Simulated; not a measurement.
# Ge2Ba2Zn2Co4Cl2, r2SCAN: a self-consistent calculation at fixed positions

Program: an electronic-structure code (development build), plane waves with its own PAW datasets. The cell is a stack of two films. It was generated, and needn't be a real material.

## Input

Lengths are in Å, energies in eV and positions fractional. Keys for the starting density, mixing and convergence are left out.

```yaml
crystal:
  lattice:
    - [4.974864, 0.072243, -0.058858]
    - [-0.127332, -8.214663, 0.096599]
    - [-0.0852, -0.079335, 6.796573]
  atoms:
    - { symbol: Ge, position: [0.383507, 0.494956, 0.11003] }
    - { symbol: Ge, position: [0.397803, 0.00451, 0.473469] }
    - { symbol: Ba, position: [0.868741, 0.232841, 0.304837] }
    - { symbol: Ba, position: [0.887467, 0.73931, 0.325067] }
    - { symbol: Zn, position: [0.366065, 0.98424, 0.091861] }
    - { symbol: Zn, position: [0.347689, 0.481593, 0.486224] }
    - { symbol: Co, position: [0.375278, 0.231317, 0.685684] }
    - { symbol: Co, position: [0.138095, 0.987786, 0.857437] }
    - { symbol: Co, position: [0.605319, 0.492271, 0.874978] }
    - { symbol: Co, position: [0.899741, 0.225005, 0.692456] }
    - { symbol: Cl, position: [0.110075, 0.598623, 0.685583] }
    - { symbol: Cl, position: [0.65324, 0.860727, 0.684299] }
kpoints:
  mp_grid: { grid: [4, 3, 3], shift: [0.5, 0.0, 0.5] }
magnetization:
  spin_polarized: false
scf:
  occupations: { method: fermi_dirac }
  lower_state_search: "off"
hamiltonian:
  pseudopotentials: { kind: paw }
  xc: r2scan
basis:
  ecutwfc: 500
```

## Result

- Free energy: -49872.0424 eV per cell, -4156.0035 eV per atom (its zero depends on the PAW datasets)
- Energy extrapolated to zero smearing: -49871.7425 eV per cell
- Valence electrons: 154
- k-points at the start of the run: 18
- Spin: not polarised

Electrons near each atom are the smooth valence density's integral over a sphere (radii in Å: Ge 1.40, Ba 1.40, Zn 1.40, Co 1.39, Cl 1.28). The spheres may overlap, only waves up to 11 Å⁻¹ are summed, and the values aren't ionic charges.

| Atom | Electrons |
|---|---|
| Ge 1 | 13.30 |
| Ge 2 | 13.06 |
| Ba 3 | 7.44 |
| Ba 4 | 7.37 |
| Zn 5 | 11.74 |
| Zn 6 | 11.57 |
| Co 7 | 16.53 |
| Co 8 | 16.66 |
| Co 9 | 16.61 |
| Co 10 | 16.38 |
| Cl 11 | 6.35 |
| Cl 12 | 6.28 |

Long-wave Fourier components of the smooth valence density, as its integral over the cell times exp(-iG·r), in electrons:

| h k l | d, Å | Re | Im |
|---|---|---|---|
| 0 1 0 | 8.210 | 3.67 | -24.2 |
| 0 0 1 | 6.794 | -6.09 | 32.9 |
| 0 1 1 | 5.294 | 15.9 | 14.7 |
| 0 1 -1 | 5.176 | -25.4 | 5.09 |
| 1 0 0 | 4.972 | -21.8 | -25.6 |
| 1 -1 0 | 4.310 | 17.0 | -14.0 |
| 1 1 0 | 4.198 | 13.3 | -12.0 |
| 0 2 0 | 4.105 | 32.5 | -1.67 |
| 1 0 -1 | 4.059 | -2.32 | -5.74 |
| 1 0 1 | 3.967 | -4.08 | 5.44 |
| 1 -1 -1 | 3.694 | 5.26 | -27.5 |
| 1 -1 1 | 3.587 | 24.6 | -2.45 |
| 1 1 -1 | 3.585 | 11.9 | -24.9 |
| 1 1 1 | 3.558 | 33.4 | -8.58 |

This state isn't known to be the ground state.
